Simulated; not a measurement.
# In4Au2Ca2, PBE: a self-consistent calculation at fixed positions

Program: an electronic-structure code (development build), plane waves with its own PAW datasets. The cell is strained, with displaced atoms. It was generated, and needn't be a real material.

## Input

Lengths are in Å, energies in eV and positions fractional. Keys for the starting density, mixing and convergence are left out.

```yaml
crystal:
  lattice:
    - [4.372069, 0.002313, -0.005586]
    - [2.183311, -5.199288, -0.027866]
    - [0.009298, -0.035445, -7.266249]
  atoms:
    - { symbol: In, position: [0.383653, 0.278408, 0.932968] }
    - { symbol: In, position: [0.609515, 0.728132, 0.46007] }
    - { symbol: In, position: [0.598758, 0.751973, 0.066444] }
    - { symbol: In, position: [0.364152, 0.220386, 0.536515] }
    - { symbol: Au, position: [0.782658, 0.448551, 0.792746] }
    - { symbol: Au, position: [0.211042, 0.550542, 0.247892] }
    - { symbol: Ca, position: [0.032355, 0.830401, 0.75928] }
    - { symbol: Ca, position: [0.938109, 0.138537, 0.288437] }
kpoints:
  mp_grid: { grid: [5, 4, 3], shift: [0.5, 0.5, 0.5] }
magnetization:
  spin_polarized: false
scf:
  occupations: { method: gaussian, width: 0.0102 }
  lower_state_search: "off"
hamiltonian:
  pseudopotentials: { kind: paw }
  xc: pbe
basis:
  ecutwfc: 420
```

## Result

- Free energy: -52325.4858 eV per cell, -6540.6857 eV per atom (its zero depends on the PAW datasets)
- Energy extrapolated to zero smearing: -52325.4856 eV per cell
- Valence electrons: 110
- k-points at the start of the run: 30
- Spin: not polarised

Electrons near each atom are the smooth valence density's integral over a sphere (radii in Å: In 1.40, Au 1.40, Ca 1.40). The spheres may overlap, only waves up to 11 Å⁻¹ are summed, and the values aren't ionic charges.

| Atom | Electrons |
|---|---|
| In 1 | 11.78 |
| In 2 | 11.70 |
| In 3 | 11.73 |
| In 4 | 11.71 |
| Au 5 | 18.15 |
| Au 6 | 18.06 |
| Ca 7 | 8.60 |
| Ca 8 | 8.61 |

Long-wave Fourier components of the smooth valence density, as its integral over the cell times exp(-iG·r), in electrons:

| h k l | d, Å | Re | Im |
|---|---|---|---|
| 0 0 1 | 7.266 | 1.90 | -0.59 |
| 0 1 0 | 5.200 | -22.7 | 1.04 |
| 0 1 1 | 4.248 | 3.14 | 0.11 |
| 0 1 -1 | 4.210 | -16.5 | 1.13 |
| 1 0 0 | 4.032 | -8.40 | -0.56 |
| 1 1 0 | 4.029 | -10.1 | -0.70 |
| 0 0 2 | 3.633 | -10.1 | 10.8 |
| 1 1 1 | 3.533 | 11.8 | -0.28 |
| 1 0 -1 | 3.528 | 14.1 | 2.52 |
| 1 0 1 | 3.523 | -15.3 | 3.47 |
| 1 1 -1 | 3.514 | -7.60 | 2.02 |
| 0 1 2 | 2.992 | 21.9 | -7.09 |
| 0 1 -2 | 2.965 | 6.51 | 4.03 |
| 1 -1 0 | 2.718 | 10.7 | 0.48 |

This state isn't known to be the ground state.
